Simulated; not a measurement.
# Cs2CdBr4, a composed functional: a self-consistent calculation at fixed positions

Program: an electronic-structure code (development build), plane waves with its own PAW datasets. The cell is a known structure type with other elements put in, at an estimated volume. It was generated, and needn't be a real material. It carries a charge of -1 e.

## Input

Lengths are in Å, energies in eV and positions fractional. Keys for the starting density, mixing and convergence are left out.

```yaml
crystal:
  lattice:
    - [0.0, 5.470135, 0.0]
    - [5.470135, 0.0, 0.0]
    - [2.735068, 2.735068, -8.777175]
  atoms:
    - { symbol: Cs, position: [0.357, 0.357, 0.286] }
    - { symbol: Cs, position: [0.643, 0.643, 0.714] }
    - { symbol: Cd, position: [0.0, 0.0, 0.0] }
    - { symbol: Br, position: [0.149, 0.149, 0.702] }
    - { symbol: Br, position: [0.851, 0.851, 0.298] }
    - { symbol: Br, position: [0.5, 0.0, 0.0] }
    - { symbol: Br, position: [0.0, 0.5, 0.0] }
kpoints:
  mp_grid: { grid: [4, 4, 2], shift: [0.5, 0.5, 0.0] }
magnetization:
  spin_polarized: false
scf:
  occupations: { method: fermi_dirac }
  lower_state_search: "off"
hamiltonian:
  pseudopotentials: { kind: paw }
  xc: { exchange: r2scan, correlation: pbesol }
total_charge: -1
basis:
  ecutwfc: 500
```

## Result

- Free energy: -30869.9380 eV per cell, -4409.9911 eV per atom (its zero depends on the PAW datasets)
- Energy extrapolated to zero smearing: -30869.8837 eV per cell
- Valence electrons: 67
- k-points at the start of the run: 12
- Spin: not polarised

Electrons near each atom are the smooth valence density's integral over a sphere (radii in Å: Cs 1.40, Cd 1.40, Br 1.40). The spheres may overlap, only waves up to 11 Å⁻¹ are summed, and the values aren't ionic charges.

| Atom | Electrons |
|---|---|
| Cs 1 | 6.71 |
| Cs 2 | 6.71 |
| Cd 3 | 18.87 |
| Br 4 | 6.20 |
| Br 5 | 6.20 |
| Br 6 | 6.23 |
| Br 7 | 6.23 |

Long-wave Fourier components of the smooth valence density, as the integral over the cell of the density times exp(-iG·r), in electrons:

| h k l | d, Å | Re | Im |
|---|---|---|---|
| 0 0 1 | 8.777 | 24.5 | 0.00 |
| 0 1 1 | 5.223 | 16.2 | 0.00 |
| 1 0 1 | 5.223 | 16.2 | 0.00 |
| 0 1 0 | 5.223 | 16.2 | 0.00 |
| 1 0 0 | 5.223 | 16.2 | 0.00 |
| 0 0 2 | 4.389 | 8.74 | 0.00 |
| 0 1 2 | 3.996 | 15.8 | 0.00 |
| 1 0 2 | 3.996 | 15.8 | 0.00 |
| 0 1 -1 | 3.996 | 15.8 | 0.00 |
| 1 0 -1 | 3.996 | 15.8 | 0.00 |
| 1 1 1 | 3.868 | 24.4 | 0.00 |
| 1 -1 0 | 3.868 | 24.4 | 0.00 |
| 1 1 0 | 3.539 | 3.16 | 0.00 |
| 1 1 2 | 3.539 | 3.16 | 0.00 |

This state isn't known to be the ground state.
